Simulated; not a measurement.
# La2O6Co2, PBE with spin-orbit coupling: a self-consistent calculation at fixed positions

Program: an electronic-structure code (development build), plane waves with its own PAW datasets. The cell matches entry 1530874 of the Crystallography Open Database, at 1.037 times its volume per atom.

## Input

Lengths are in Å, energies in eV and positions fractional. Keys for the starting density, mixing and convergence are left out.

```yaml
crystal:
  lattice:
    - [5.407366, 0.0, 0.0]
    - [2.622364, 4.728935, 0.0]
    - [2.622364, 1.544383, 4.469641]
  atoms:
    - { symbol: La, position: [0.25, 0.25, 0.25] }
    - { symbol: La, position: [0.75, 0.75, 0.75] }
    - { symbol: O, position: [0.1978, 0.3021, 0.75] }
    - { symbol: O, position: [0.75, 0.1978, 0.3021] }
    - { symbol: O, position: [0.3021, 0.75, 0.1978] }
    - { symbol: O, position: [0.8022, 0.6979, 0.25] }
    - { symbol: O, position: [0.25, 0.8022, 0.6979] }
    - { symbol: O, position: [0.6979, 0.25, 0.8022] }
    - { symbol: Co, position: [0.0, 0.0, 0.0] }
    - { symbol: Co, position: [0.5, 0.5, 0.5] }
kpoints:
  mp_grid: { grid: [4, 4, 4], shift: [0.0, 0.0, 0.0] }
magnetization:
  noncollinear: true
  spin_orbit: true
scf:
  occupations: { method: fermi_dirac, width: 0.0109 }
hamiltonian:
  pseudopotentials: { kind: paw_fr }
  xc: pbe
total_charge: -2
basis:
  ecutwfc: 420
```

## Result

- Free energy: -26146.8267 eV per cell, -2614.6827 eV per atom (its zero depends on the PAW datasets)
- Energy extrapolated to zero smearing: -26146.8237 eV per cell
- Valence electrons: 94
- k-points at the start of the run: 14
- Spin: spinor wavefunctions, with every site's spin moment under 0.01 μB

Electrons near each atom are the smooth valence density's integral over a sphere (radii in Å: La 1.40, O 0.95, Co 1.39). The spheres may overlap, only waves up to 11 Å⁻¹ are summed, and the values aren't ionic charges.

| Atom | Electrons |
|---|---|
| La 1 | 8.35 |
| La 2 | 8.35 |
| O 3 | 5.75 |
| O 4 | 5.75 |
| O 5 | 5.75 |
| O 6 | 5.75 |
| O 7 | 5.75 |
| O 8 | 5.75 |
| Co 9 | 17.90 |
| Co 10 | 17.90 |

Long-wave Fourier components of the smooth valence density, as its integral over the cell times exp(-iG·r), in electrons:

| h k l | d, Å | Re | Im |
|---|---|---|---|
| 0 1 1 | 3.851 | 25.6 | 0.00 |
| 1 1 0 | 3.851 | 25.6 | 0.00 |
| 1 0 1 | 3.851 | 25.6 | 0.00 |
| 1 0 -1 | 2.744 | 21.6 | 0.00 |
| 0 1 -1 | 2.744 | 21.6 | 0.00 |
| 1 -1 0 | 2.744 | 21.6 | 0.00 |
| 1 1 2 | 2.703 | 23.0 | 0.00 |
| 1 2 1 | 2.703 | 23.0 | 0.00 |
| 2 1 1 | 2.703 | 23.0 | 0.00 |
| 0 1 2 | 2.326 | 9.22 | 0.00 |
| 0 2 1 | 2.326 | -9.24 | 0.00 |
| 1 0 2 | 2.326 | -9.24 | 0.00 |
| 1 2 0 | 2.326 | 9.22 | 0.00 |
| 2 0 1 | 2.326 | 9.22 | 0.00 |

A later search on this cell and these settings reached a state 21 meV per atom lower, so the state above isn't the ground state.
